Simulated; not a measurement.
# S2Nb, r2SCAN: a self-consistent calculation at fixed positions

Program: an electronic-structure code (development build), plane waves with its own PAW datasets. The cell matches entry 1533481 of the Crystallography Open Database, at 0.961 times its volume per atom.

## Input

Lengths are in Å, energies in eV and positions fractional. Keys for the starting density, mixing and convergence are left out.

```yaml
crystal:
  lattice:
    - [1.64770454, 2.88928124, 0.0]
    - [1.64770454, -2.88928124, 0.0]
    - [0.0, 0.0, -14.74100925]
  atoms:
    - { symbol: S, position: [0.267, 0.733, 0.3952] }
    - { symbol: S, position: [0.267, 0.733, 0.6048] }
    - { symbol: Nb, position: [0.932, 0.068, 0.5] }
kpoints:
  mp_grid: { grid: [6, 6, 2], shift: [0.0, 0.0, 0.0] }
magnetization:
  spin_polarized: false
scf:
  occupations: { method: fermi_dirac }
  lower_state_search: "off"
hamiltonian:
  pseudopotentials: { kind: paw }
  xc: r2scan
basis:
  ecutwfc: 500
```

## Result

- Free energy: -6378.8159 eV per cell, -2126.2720 eV per atom (its zero depends on the PAW datasets)
- Energy extrapolated to zero smearing: -6378.7737 eV per cell
- Valence electrons: 25
- k-points at the start of the run: 26
- Spin: not polarised

Electrons near each atom are the smooth valence density's integral over a sphere (radii in Å: S 1.32, Nb 1.40). The spheres may overlap, only waves up to 11 Å⁻¹ are summed, and the values aren't ionic charges.

| Atom | Electrons |
|---|---|
| S 1 | 5.48 |
| S 2 | 5.48 |
| Nb 3 | 11.50 |

Long-wave Fourier components of the smooth valence density, as the integral over the cell of the density times exp(-iG·r), in electrons:

| h k l | d, Å | Re | Im |
|---|---|---|---|
| 0 0 1 | 14.741 | -21.7 | 0.00 |
| 0 0 2 | 7.370 | 14.0 | 0.00 |
| 0 0 3 | 4.914 | -6.38 | 0.00 |
| 0 0 4 | 3.685 | 2.16 | 0.00 |
| 0 0 5 | 2.948 | -1.57 | 0.00 |
| 1 -1 0 | 2.889 | -0.61 | 5.93 |
| 0 1 0 | 2.863 | 5.30 | 2.20 |
| 1 0 0 | 2.863 | 5.30 | -2.20 |
| 1 -1 1 | 2.835 | -0.43 | -5.58 |
| 1 -1 -1 | 2.835 | -0.43 | -5.58 |
| 0 1 1 | 2.810 | -5.29 | -1.12 |
| 0 1 -1 | 2.810 | -5.29 | -1.12 |
| 1 0 1 | 2.810 | -5.29 | 1.12 |
| 1 0 -1 | 2.810 | -5.29 | 1.12 |

This state isn't known to be the ground state.
